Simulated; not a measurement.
# V2P2, PBE +U: a self-consistent calculation at fixed positions

Program: an electronic-structure code (development build), plane waves with its own PAW datasets. The cell is a known structure type with other elements put in, at an estimated volume. It was generated, and needn't be a real material.

## Input

Lengths are in Å, energies in eV and positions fractional. Keys for the starting density, mixing and convergence are left out.

```yaml
crystal:
  lattice:
    - [2.47674934, 2.47674934, 0.0]
    - [-2.47674934, 2.47674934, 0.0]
    - [0.0, 0.0, 4.95349868]
  atoms:
    - { symbol: V, position: [0.0, 0.0, 0.0], spin: 2.0 }
    - { symbol: V, position: [0.5, 0.5, 0.5], spin: 2.0 }
    - { symbol: P, position: [0.0, 0.0, 0.5] }
    - { symbol: P, position: [0.5, 0.5, 0.0] }
kpoints:
  mp_grid: { grid: [5, 5, 4], shift: [0.0, 0.0, 0.0] }
magnetization:
  spin_polarized: true
scf:
  occupations: { method: fermi_dirac }
hamiltonian:
  pseudopotentials: { kind: paw }
  xc: pbe
  hubbard:
    projectors: all-electron-ortho-atomic
    sites: [{ species: V, l: d, u_eff: 5.95 }]
basis:
  ecutwfc: 420
```

## Result

- Free energy: -7329.0939 eV per cell, -1832.2735 eV per atom (its zero depends on the PAW datasets)
- Energy extrapolated to zero smearing: -7329.0801 eV per cell
- Valence electrons: 36
- k-points at the start of the run: 51 (the crystal's symmetry wasn't imposed)
- Spin: collinear
- Total spin moment of the cell: about 4.1 μB

Electrons near each atom are the smooth valence density's integral over a sphere (radii in Å: V 1.40, P 1.39). The spheres may overlap, only waves up to 11 Å⁻¹ are summed, and the values aren't ionic charges. The spin moments are the program's own, from other spheres that don't overlap.

| Atom | Electrons | Spin moment, μB |
|---|---|---|
| V 1 | 12.22 | 2.11 |
| V 2 | 12.22 | 2.11 |
| P 3 | 4.91 | -0.27 |
| P 4 | 4.91 | -0.27 |

Long-wave Fourier components of the smooth valence density, as the integral over the cell of the density times exp(-iG·r), in electrons:

| h k l | d, Å | Re | Im |
|---|---|---|---|
| 0 1 1 | 2.860 | 12.8 | 0.00 |
| 0 1 -1 | 2.860 | 12.8 | 0.00 |
| 1 0 1 | 2.860 | 12.8 | 0.00 |
| 1 0 -1 | 2.860 | 12.8 | 0.00 |
| 0 0 2 | 2.477 | 16.5 | 0.00 |
| 1 1 0 | 2.477 | 16.4 | 0.00 |
| 1 -1 0 | 2.477 | 16.4 | 0.00 |
| 1 1 1 | 2.215 | -0.13 | 0.00 |
| 1 1 -1 | 2.215 | -0.13 | 0.00 |
| 1 -1 1 | 2.215 | 0.13 | 0.00 |
| 1 -1 -1 | 2.215 | 0.13 | 0.00 |
| 0 2 0 | 1.751 | 9.71 | 0.00 |
| 1 1 2 | 1.751 | 9.71 | 0.00 |
| 1 1 -2 | 1.751 | 9.71 | 0.00 |

This state isn't known to be the ground state.
